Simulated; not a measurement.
# Li4Mn2Si2Se8, PBE: a self-consistent calculation at fixed positions

Program: an electronic-structure code (development build), plane waves with its own PAW datasets. The cell is a known structure type with other elements put in, then strained and with its atoms displaced. It was generated, and needn't be a real material.

## Input

Lengths are in Å, energies in eV and positions fractional. Keys for the starting density, mixing and convergence are left out.

```yaml
crystal:
  lattice:
    - [7.616219, -0.001893, -0.085593]
    - [-0.001609, 6.923449, -0.009554]
    - [-0.067361, -0.008844, 6.168948]
  atoms:
    - { symbol: Li, position: [0.755937, 0.843874, 0.000606] }
    - { symbol: Li, position: [0.761559, 0.168949, 0.506904] }
    - { symbol: Li, position: [0.245273, 0.81739, 0.999104] }
    - { symbol: Li, position: [0.244886, 0.154122, 0.476811] }
    - { symbol: Mn, position: [0.500715, 0.340946, 0.009544] }
    - { symbol: Mn, position: [0.000252, 0.678603, 0.501581] }
    - { symbol: Si, position: [0.003351, 0.325425, 0.003098] }
    - { symbol: Si, position: [0.499232, 0.679715, 0.488996] }
    - { symbol: Se, position: [0.50468, 0.68417, 0.151069] }
    - { symbol: Se, position: [0.002817, 0.315063, 0.668976] }
    - { symbol: Se, position: [0.484221, 0.373968, 0.576103] }
    - { symbol: Se, position: [0.998969, 0.620737, 0.062851] }
    - { symbol: Se, position: [0.790851, 0.177506, 0.108055] }
    - { symbol: Se, position: [0.708896, 0.813981, 0.614117] }
    - { symbol: Se, position: [0.217592, 0.171837, 0.098045] }
    - { symbol: Se, position: [0.285363, 0.840974, 0.603462] }
kpoints:
  mp_grid: { grid: [3, 3, 3], shift: [0.5, 0.5, 0.0] }
magnetization:
  spin_polarized: false
scf:
  occupations: { method: fermi_dirac }
  lower_state_search: "off"
hamiltonian:
  pseudopotentials: { kind: paw }
  xc: pbe
basis:
  ecutwfc: 420
```

## Result

- Free energy: -53642.6843 eV per cell, -3352.6678 eV per atom (its zero depends on the PAW datasets)
- Energy extrapolated to zero smearing: -53642.3334 eV per cell
- Valence electrons: 178
- k-points at the start of the run: 14
- Spin: not polarised

Electrons near each atom are the smooth valence density's integral over a sphere (radii in Å: Li 1.40, Mn 1.40, Si 1.40, Se 1.40). The spheres may overlap, only waves up to 11 Å⁻¹ are summed, and the values aren't ionic charges.

| Atom | Electrons |
|---|---|
| Li 1 | 3.05 |
| Li 2 | 2.96 |
| Li 3 | 3.05 |
| Li 4 | 3.14 |
| Mn 5 | 14.12 |
| Mn 6 | 14.07 |
| Si 7 | 5.05 |
| Si 8 | 4.77 |
| Se 9 | 15.35 |
| Se 10 | 15.37 |
| Se 11 | 15.19 |
| Se 12 | 15.33 |
| Se 13 | 15.39 |
| Se 14 | 15.45 |
| Se 15 | 15.42 |
| Se 16 | 15.34 |

Long-wave Fourier components of the smooth valence density, as its integral over the cell times exp(-iG·r), in electrons:

| h k l | d, Å | Re | Im |
|---|---|---|---|
| 1 0 0 | 7.615 | 0.25 | -1.58 |
| 0 1 0 | 6.923 | -16.7 | 0.30 |
| 0 0 1 | 6.168 | 2.51 | 1.63 |
| 1 -1 0 | 5.124 | 3.23 | -2.06 |
| 1 1 0 | 5.121 | -1.16 | -1.14 |
| 1 0 -1 | 4.846 | -1.56 | -2.98 |
| 1 0 1 | 4.742 | -0.20 | 6.28 |
| 0 1 -1 | 4.612 | -1.30 | -25.0 |
| 0 1 1 | 4.599 | -4.17 | -25.2 |
| 1 1 -1 | 3.973 | 3.16 | 5.63 |
| 1 -1 -1 | 3.966 | 3.20 | 5.13 |
| 1 -1 1 | 3.917 | 2.19 | -1.08 |
| 1 1 1 | 3.908 | 4.44 | -7.10 |
| 2 0 0 | 3.807 | 23.4 | 1.82 |

This state isn't known to be the ground state.
